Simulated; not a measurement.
# Y4Lu2Ge4C2, PBEsol: a self-consistent calculation at fixed positions

Program: an electronic-structure code (development build), plane waves with its own PAW datasets. The cell is a known structure type with other elements put in, at an estimated volume, with no exact symmetry. It was generated, and needn't be a real material.

## Input

Lengths are in Å, energies in eV and positions fractional. Keys for the starting density, mixing and convergence are left out.

```yaml
crystal:
  lattice:
    - [7.34282371, 0.00400962, -0.14568834]
    - [0.00400962, 7.42189774, -0.09388135]
    - [-0.08792983, -0.05666222, 4.44779637]
  atoms:
    - { symbol: "Y", position: [0.161704, 0.664545, 0.493457] }
    - { symbol: "Y", position: [0.310526, 0.180197, 0.497397] }
    - { symbol: "Y", position: [0.822713, 0.319409, 0.524948] }
    - { symbol: "Y", position: [0.646529, 0.833072, 0.474714] }
    - { symbol: Lu, position: [0.013577, 0.000359, 0.032931] }
    - { symbol: Lu, position: [0.520491, 0.501083, 0.019497] }
    - { symbol: Ge, position: [0.624371, 0.108364, 0.001766] }
    - { symbol: Ge, position: [0.874825, 0.598331, 0.981882] }
    - { symbol: Ge, position: [0.358425, 0.856402, 0.997975] }
    - { symbol: Ge, position: [0.139891, 0.374073, 0.989857] }
    - { symbol: C, position: [0.016664, 0.011101, 0.508062] }
    - { symbol: C, position: [0.507805, 0.514766, 0.486854] }
kpoints:
  mp_grid: { grid: [3, 3, 4], shift: [0.5, 0.5, 0.5] }
magnetization:
  spin_polarized: false
scf:
  occupations: { method: cold, width: 0.1516 }
  lower_state_search: "off"
hamiltonian:
  pseudopotentials: { kind: paw }
  xc: pbesol
basis:
  ecutwfc: 420
```

## Result

- Free energy: -61917.8515 eV per cell, -5159.8210 eV per atom (its zero depends on the PAW datasets)
- Energy extrapolated to zero smearing: -61917.8530 eV per cell
- Valence electrons: 158
- k-points at the start of the run: 18
- Spin: not polarised

Electrons near each atom are the smooth valence density's integral over a sphere (radii in Å: Y 1.40, Lu 1.40, Ge 1.40, C 1.06). The spheres may overlap, only waves up to 11 Å⁻¹ are summed, and the values aren't ionic charges.

| Atom | Electrons |
|---|---|
| Y 1 | 8.87 |
| Y 2 | 8.90 |
| Y 3 | 8.88 |
| Y 4 | 8.88 |
| Lu 5 | 23.22 |
| Lu 6 | 23.28 |
| Ge 7 | 13.00 |
| Ge 8 | 13.08 |
| Ge 9 | 13.06 |
| Ge 10 | 13.08 |
| C 11 | 3.63 |
| C 12 | 3.62 |

Long-wave Fourier components of the smooth valence density, as its integral over the cell times exp(-iG·r), in electrons:

| h k l | d, Å | Re | Im |
|---|---|---|---|
| 0 1 0 | 7.420 | -1.69 | -0.31 |
| 1 0 0 | 7.338 | 0.06 | -1.79 |
| 1 1 0 | 5.219 | 19.6 | -7.33 |
| 1 -1 0 | 5.217 | 17.2 | -1.30 |
| 0 0 1 | 4.444 | 50.6 | -5.24 |
| 1 0 -1 | 3.870 | 0.43 | -0.91 |
| 0 1 -1 | 3.856 | -3.16 | 4.50 |
| 0 1 1 | 3.771 | 0.15 | -2.77 |
| 1 0 1 | 3.736 | -0.74 | 1.31 |
| 0 2 0 | 3.710 | 32.7 | -0.90 |
| 2 0 0 | 3.669 | 25.7 | -11.5 |
| 1 1 -1 | 3.463 | 16.2 | 2.98 |
| 1 -1 -1 | 3.400 | 14.0 | 3.88 |
| 1 -1 1 | 3.366 | 15.4 | -10.9 |

This state isn't known to be the ground state.
